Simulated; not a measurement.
# NiRh2S4, r2SCAN: a self-consistent calculation at fixed positions

Program: an electronic-structure code (development build), plane waves with its own PAW datasets. The cell is a known structure type with other elements put in, then strained and with its atoms displaced. It was generated, and needn't be a real material.

## Input

Lengths are in Å, energies in eV and positions fractional. Keys for the starting density, mixing and convergence are left out.

```yaml
crystal:
  lattice:
    - [-0.029229, 3.538264, -0.024883]
    - [5.790487, -0.050319, 0.083449]
    - [-2.786491, 1.829538, -5.363409]
  atoms:
    - { symbol: Ni, position: [0.000923, 0.059462, 0.941612] }
    - { symbol: Rh, position: [0.194575, 0.667025, 0.47838] }
    - { symbol: Rh, position: [0.752252, 0.295342, 0.4991] }
    - { symbol: S, position: [0.412487, 0.967574, 0.286648] }
    - { symbol: S, position: [0.683297, 0.980049, 0.71501] }
    - { symbol: S, position: [0.894854, 0.46082, 0.227919] }
    - { symbol: S, position: [0.066024, 0.579879, 0.780154] }
kpoints:
  mp_grid: { grid: [5, 4, 4], shift: [0.0, 0.0, 0.5] }
magnetization:
  spin_polarized: false
scf:
  occupations: { method: cold, width: 0.0108 }
  lower_state_search: "off"
hamiltonian:
  pseudopotentials: { kind: paw }
  xc: r2scan
basis:
  ecutwfc: 500
```

## Result

- Free energy: -22299.8056 eV per cell, -3185.6865 eV per atom (its zero depends on the PAW datasets)
- Energy extrapolated to zero smearing: -22299.8057 eV per cell
- Valence electrons: 76
- k-points at the start of the run: 40
- Spin: not polarised

Electrons near each atom are the smooth valence density's integral over a sphere (radii in Å: Ni 1.38, Rh 1.40, S 1.32). The spheres may overlap, only waves up to 11 Å⁻¹ are summed, and the values aren't ionic charges.

| Atom | Electrons |
|---|---|
| Ni 1 | 18.20 |
| Rh 2 | 17.11 |
| Rh 3 | 16.48 |
| S 4 | 5.30 |
| S 5 | 5.82 |
| S 6 | 5.92 |
| S 7 | 5.62 |

Long-wave Fourier components of the smooth valence density, as its integral over the cell times exp(-iG·r), in electrons:

| h k l | d, Å | Re | Im |
|---|---|---|---|
| 0 0 1 | 5.310 | -14.1 | 3.76 |
| 0 1 0 | 5.103 | 4.49 | -4.72 |
| 0 1 -1 | 5.065 | 20.8 | -10.9 |
| 1 0 1 | 3.370 | 8.30 | 5.21 |
| 1 0 0 | 3.343 | 19.7 | 2.49 |
| 1 -1 1 | 3.042 | 27.0 | 12.8 |
| 0 1 1 | 3.033 | 19.6 | 2.02 |
| 0 1 -2 | 3.008 | 0.85 | -13.2 |
| 1 1 0 | 2.996 | 23.3 | 0.43 |
| 0 2 -1 | 2.895 | 16.9 | -9.36 |
| 0 0 2 | 2.655 | 20.8 | 11.5 |
| 1 -1 2 | 2.648 | -6.12 | 6.76 |
| 1 -1 0 | 2.632 | -12.8 | 3.96 |
| 1 1 1 | 2.628 | -7.31 | -4.95 |

This state isn't known to be the ground state.
